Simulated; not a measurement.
# Cu2Al2S4, r2SCAN: a self-consistent calculation at fixed positions

Program: an electronic-structure code (development build), plane waves with its own PAW datasets. The cell matches entry 9009930 of the Crystallography Open Database, at 1.036 times its volume per atom.

## Input

Lengths are in Å, energies in eV and positions fractional. Keys for the starting density, mixing and convergence are left out.

```yaml
crystal:
  lattice:
    - [-2.69843772, 2.69843772, 5.28395146]
    - [2.69843772, -2.69843772, 5.28395146]
    - [2.69843772, 2.69843772, -5.28395146]
  atoms:
    - { symbol: Cu, position: [0.0, 0.0, 0.0] }
    - { symbol: Cu, position: [0.75, 0.25, 0.5] }
    - { symbol: Al, position: [0.5, 0.5, 0.0] }
    - { symbol: Al, position: [0.25, 0.75, 0.5] }
    - { symbol: S, position: [0.375, 0.393, 0.518] }
    - { symbol: S, position: [0.607, 0.125, 0.982] }
    - { symbol: S, position: [0.875, 0.857, 0.482] }
    - { symbol: S, position: [0.143, 0.625, 0.018] }
kpoints:
  mp_grid: { grid: [4, 4, 5], shift: [0.5, 0.5, 0.5] }
magnetization:
  spin_polarized: true
scf:
  occupations: { method: gaussian, width: 0.0761 }
hamiltonian:
  pseudopotentials: { kind: paw }
  xc: r2scan
basis:
  ecutwfc: 500
```

## Result

- Free energy: -17974.2015 eV per cell, -2246.7752 eV per atom (its zero depends on the PAW datasets)
- Energy extrapolated to zero smearing: -17974.2015 eV per cell
- Valence electrons: 68
- k-points at the start of the run: 26
- Spin: collinear, with every site's spin moment under 0.01 μB

Electrons near each atom are the smooth valence density's integral over a sphere (radii in Å: Cu 1.40, Al 1.40, S 1.32). The spheres may overlap, only waves up to 11 Å⁻¹ are summed, and the values aren't ionic charges.

| Atom | Electrons |
|---|---|
| Cu 1 | 18.58 |
| Cu 2 | 18.58 |
| Al 3 | 2.44 |
| Al 4 | 2.44 |
| S 5 | 5.54 |
| S 6 | 5.54 |
| S 7 | 5.54 |
| S 8 | 5.54 |

Long-wave Fourier components of the smooth valence density, as its integral over the cell times exp(-iG·r), in electrons:

| h k l | d, Å | Re | Im |
|---|---|---|---|
| 0 1 0 | 4.806 | 14.8 | -14.8 |
| 0 1 -1 | 4.806 | 14.8 | 14.8 |
| 1 0 0 | 4.806 | 14.8 | 14.8 |
| 1 0 -1 | 4.806 | 14.8 | -14.8 |
| 0 2 -1 | 3.094 | 30.6 | -11.1 |
| 1 1 0 | 3.094 | 30.6 | 11.1 |
| 1 1 -2 | 3.094 | 30.6 | 11.1 |
| 2 0 -1 | 3.094 | 30.6 | -11.1 |
| 1 2 -2 | 2.950 | 14.6 | -14.6 |
| 1 2 -1 | 2.950 | 14.6 | 14.6 |
| 2 1 -2 | 2.950 | 14.6 | 14.6 |
| 2 1 -1 | 2.950 | 14.6 | -14.6 |
| 1 -1 1 | 2.698 | 19.8 | 0.00 |
| 1 -1 -1 | 2.698 | 19.8 | 0.00 |

This state isn't known to be the ground state.
